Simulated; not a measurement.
# Tl3Y3Mg3, a composed functional: a self-consistent calculation at fixed positions

Program: an electronic-structure code (development build), plane waves with its own PAW datasets. The cell is strained, with displaced atoms. It was generated, and needn't be a real material.

## Input

Lengths are in Å, energies in eV and positions fractional. Keys for the starting density, mixing and convergence are left out.

```yaml
crystal:
  lattice:
    - [3.837138, 6.378484, -0.090223]
    - [-3.958925, 6.448798, -0.104965]
    - [0.009033, -0.069049, 4.527174]
  atoms:
    - { symbol: Tl, position: [0.284067, 0.340406, 0.476816] }
    - { symbol: Tl, position: [0.657498, 0.67843, 0.515623] }
    - { symbol: "Y", position: [0.555234, 0.430768, 0.991521] }
    - { symbol: "Y", position: [0.438646, 0.01957, 0.014061] }
    - { symbol: "Y", position: [0.988939, 0.546096, 0.987074] }
    - { symbol: Tl, position: [0.042736, 0.999048, 0.986536] }
    - { symbol: Mg, position: [0.249368, 0.754536, 0.551201] }
    - { symbol: Mg, position: [0.726969, 0.011061, 0.49452] }
    - { symbol: Mg, position: [0.984936, 0.295927, 0.519697] }
kpoints:
  mp_grid: { grid: [3, 3, 4], shift: [0.5, 0.5, 0.5] }
magnetization:
  spin_polarized: false
scf:
  occupations: { method: fermi_dirac }
  lower_state_search: "off"
hamiltonian:
  pseudopotentials: { kind: paw }
  xc: { exchange: { rpw86: 0.87, b88: 0.13 }, correlation: lyp }
basis:
  ecutwfc: 420
```

## Result

- Free energy: -51968.3724 eV per cell, -5774.2636 eV per atom (its zero depends on the PAW datasets)
- Energy extrapolated to zero smearing: -51968.3299 eV per cell
- Valence electrons: 102
- k-points at the start of the run: 18
- Spin: not polarised

Electrons near each atom are the smooth valence density's integral over a sphere (radii in Å: Tl 1.40, Y 1.40, Mg 1.40). The spheres may overlap, only waves up to 11 Å⁻¹ are summed, and the values aren't ionic charges.

| Atom | Electrons |
|---|---|
| Tl 1 | 11.67 |
| Tl 2 | 11.59 |
| Y 3 | 8.81 |
| Y 4 | 8.91 |
| Y 5 | 8.93 |
| Tl 6 | 11.47 |
| Mg 7 | 9.02 |
| Mg 8 | 8.97 |
| Mg 9 | 9.25 |

Long-wave Fourier components of the smooth valence density, as the integral over the cell of the density times exp(-iG·r), in electrons:

| h k l | d, Å | Re | Im |
|---|---|---|---|
| 0 1 0 | 6.716 | -0.96 | -1.92 |
| 1 0 0 | 6.607 | 2.10 | -3.49 |
| 1 1 0 | 6.411 | -4.87 | -4.27 |
| 0 0 1 | 4.526 | -11.4 | 4.10 |
| 1 -1 0 | 3.897 | 5.55 | 6.31 |
| 0 1 -1 | 3.786 | 8.87 | -0.77 |
| 1 2 0 | 3.777 | 12.4 | 10.9 |
| 1 0 -1 | 3.756 | 1.87 | -4.20 |
| 1 1 -1 | 3.751 | 4.35 | -4.41 |
| 0 1 1 | 3.720 | 1.84 | -2.50 |
| 2 1 0 | 3.719 | 7.01 | -10.0 |
| 1 0 1 | 3.712 | 2.93 | 0.34 |
| 1 1 1 | 3.645 | 9.62 | 3.23 |
| 0 2 0 | 3.358 | 7.82 | 4.36 |

This state isn't known to be the ground state.
